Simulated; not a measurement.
# ZrCl6Cs2, r2SCAN: a self-consistent calculation at fixed positions

Program: an electronic-structure code (development build), plane waves with its own PAW datasets. The cell is a known structure type with other elements put in, at an estimated volume. It was generated, and needn't be a real material.

## Input

Lengths are in Å, energies in eV and positions fractional. Keys for the starting density, mixing and convergence are left out.

```yaml
crystal:
  lattice:
    - [7.539787, 0.0, 0.0]
    - [-3.769893, 6.529649, 0.0]
    - [0.0, 0.0, 5.979148]
  atoms:
    - { symbol: Zr, position: [0.0, 0.0, 0.0] }
    - { symbol: Cl, position: [0.178, 0.822, 0.256] }
    - { symbol: Cl, position: [0.178, 0.356, 0.256] }
    - { symbol: Cl, position: [0.644, 0.822, 0.256] }
    - { symbol: Cl, position: [0.822, 0.178, 0.744] }
    - { symbol: Cl, position: [0.356, 0.178, 0.744] }
    - { symbol: Cl, position: [0.822, 0.644, 0.744] }
    - { symbol: Cs, position: [0.3333, 0.6667, 0.75] }
    - { symbol: Cs, position: [0.6667, 0.3333, 0.25] }
kpoints:
  mp_grid: { grid: [3, 3, 3], shift: [0.0, 0.0, 0.5] }
magnetization:
  spin_polarized: false
scf:
  occupations: { method: fermi_dirac }
  lower_state_search: "off"
hamiltonian:
  pseudopotentials: { kind: paw }
  xc: r2scan
basis:
  ecutwfc: 500
```

## Result

- Free energy: -22086.3692 eV per cell, -2454.0410 eV per atom (its zero depends on the PAW datasets)
- Energy extrapolated to zero smearing: -22086.3692 eV per cell
- Valence electrons: 72
- k-points at the start of the run: 10
- Spin: not polarised

Electrons near each atom are the smooth valence density's integral over a sphere (radii in Å: Zr 1.40, Cl 1.28, Cs 1.40). The spheres may overlap, only waves up to 11 Å⁻¹ are summed, and the values aren't ionic charges.

| Atom | Electrons |
|---|---|
| Zr 1 | 9.34 |
| Cl 2 | 6.16 |
| Cl 3 | 6.16 |
| Cl 4 | 6.16 |
| Cl 5 | 6.16 |
| Cl 6 | 6.16 |
| Cl 7 | 6.16 |
| Cs 8 | 6.67 |
| Cs 9 | 6.67 |

Long-wave Fourier components of the smooth valence density, as the integral over the cell of the density times exp(-iG·r), in electrons:

| h k l | d, Å | Re | Im |
|---|---|---|---|
| 0 1 0 | 6.530 | 5.99 | 0.00 |
| 1 0 0 | 6.530 | 5.99 | 0.00 |
| 1 -1 0 | 6.530 | 5.99 | 0.00 |
| 0 0 1 | 5.979 | 7.99 | 0.00 |
| 0 1 1 | 4.410 | 9.14 | 0.00 |
| 0 1 -1 | 4.410 | 6.24 | 0.00 |
| 1 0 1 | 4.410 | 6.24 | 0.00 |
| 1 0 -1 | 4.410 | 9.14 | 0.00 |
| 1 -1 1 | 4.410 | 9.14 | 0.00 |
| 1 -1 -1 | 4.410 | 6.23 | 0.00 |
| 1 1 0 | 3.770 | 6.84 | 0.00 |
| 1 -2 0 | 3.770 | 6.84 | 0.00 |
| 2 -1 0 | 3.770 | 6.84 | 0.00 |
| 0 2 0 | 3.265 | -8.92 | 0.00 |

This state isn't known to be the ground state.
